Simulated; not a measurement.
# Tl4Co2Sr2, r2SCAN: a self-consistent calculation at fixed positions

Program: an electronic-structure code (development build), plane waves with its own PAW datasets. The cell is a known structure type with other elements put in, then strained and with its atoms displaced. It was generated, and needn't be a real material.

## Input

Lengths are in Å, energies in eV and positions fractional. Keys for the starting density, mixing and convergence are left out.

```yaml
crystal:
  lattice:
    - [4.521018, -0.002596, 0.067032]
    - [2.263687, -5.4805, 0.128206]
    - [-0.12148, 0.140177, -8.322218]
  atoms:
    - { symbol: Tl, position: [0.14588, 0.706621, 0.444717] }
    - { symbol: Tl, position: [0.866169, 0.288821, 0.956858] }
    - { symbol: Tl, position: [0.822235, 0.302951, 0.551448] }
    - { symbol: Tl, position: [0.149368, 0.71957, 0.047122] }
    - { symbol: Co, position: [0.266076, 0.452043, 0.756349] }
    - { symbol: Co, position: [0.723545, 0.57669, 0.255825] }
    - { symbol: Sr, position: [0.441376, 0.137409, 0.24672] }
    - { symbol: Sr, position: [0.58169, 0.865349, 0.743815] }
kpoints:
  mp_grid: { grid: [4, 4, 2], shift: [0.0, 0.0, 0.0] }
magnetization:
  spin_polarized: false
scf:
  occupations: { method: fermi_dirac }
  lower_state_search: "off"
hamiltonian:
  pseudopotentials: { kind: paw }
  xc: r2scan
basis:
  ecutwfc: 500
```

## Result

- Free energy: -63206.6230 eV per cell, -7900.8279 eV per atom (its zero depends on the PAW datasets)
- Energy extrapolated to zero smearing: -63206.5140 eV per cell
- Valence electrons: 106
- k-points at the start of the run: 20
- Spin: not polarised

Electrons near each atom are the smooth valence density's integral over a sphere (radii in Å: Tl 1.40, Co 1.39, Sr 1.40). The spheres may overlap, only waves up to 11 Å⁻¹ are summed, and the values aren't ionic charges.

| Atom | Electrons |
|---|---|
| Tl 1 | 11.35 |
| Tl 2 | 11.33 |
| Tl 3 | 11.32 |
| Tl 4 | 11.34 |
| Co 5 | 16.31 |
| Co 6 | 16.33 |
| Sr 7 | 8.03 |
| Sr 8 | 8.04 |

Long-wave Fourier components of the smooth valence density, as its integral over the cell times exp(-iG·r), in electrons:

| h k l | d, Å | Re | Im |
|---|---|---|---|
| 0 0 1 | 8.316 | 0.26 | -0.56 |
| 0 1 0 | 5.477 | -29.5 | 2.82 |
| 0 1 -1 | 4.647 | -11.3 | 0.36 |
| 0 1 1 | 4.504 | 13.7 | -1.93 |
| 1 1 0 | 4.178 | 4.59 | 1.35 |
| 1 0 0 | 4.177 | 6.02 | 1.11 |
| 0 0 2 | 4.158 | -11.6 | 1.42 |
| 1 1 -1 | 3.795 | 14.2 | -1.30 |
| 1 0 -1 | 3.754 | -12.3 | -3.33 |
| 1 0 1 | 3.712 | 16.3 | -1.82 |
| 1 1 1 | 3.675 | -14.6 | 0.63 |
| 0 1 -2 | 3.367 | 12.3 | -0.14 |
| 0 1 2 | 3.259 | 10.3 | -4.59 |
| 1 1 -2 | 3.008 | 30.1 | -0.50 |

This state isn't known to be the ground state.
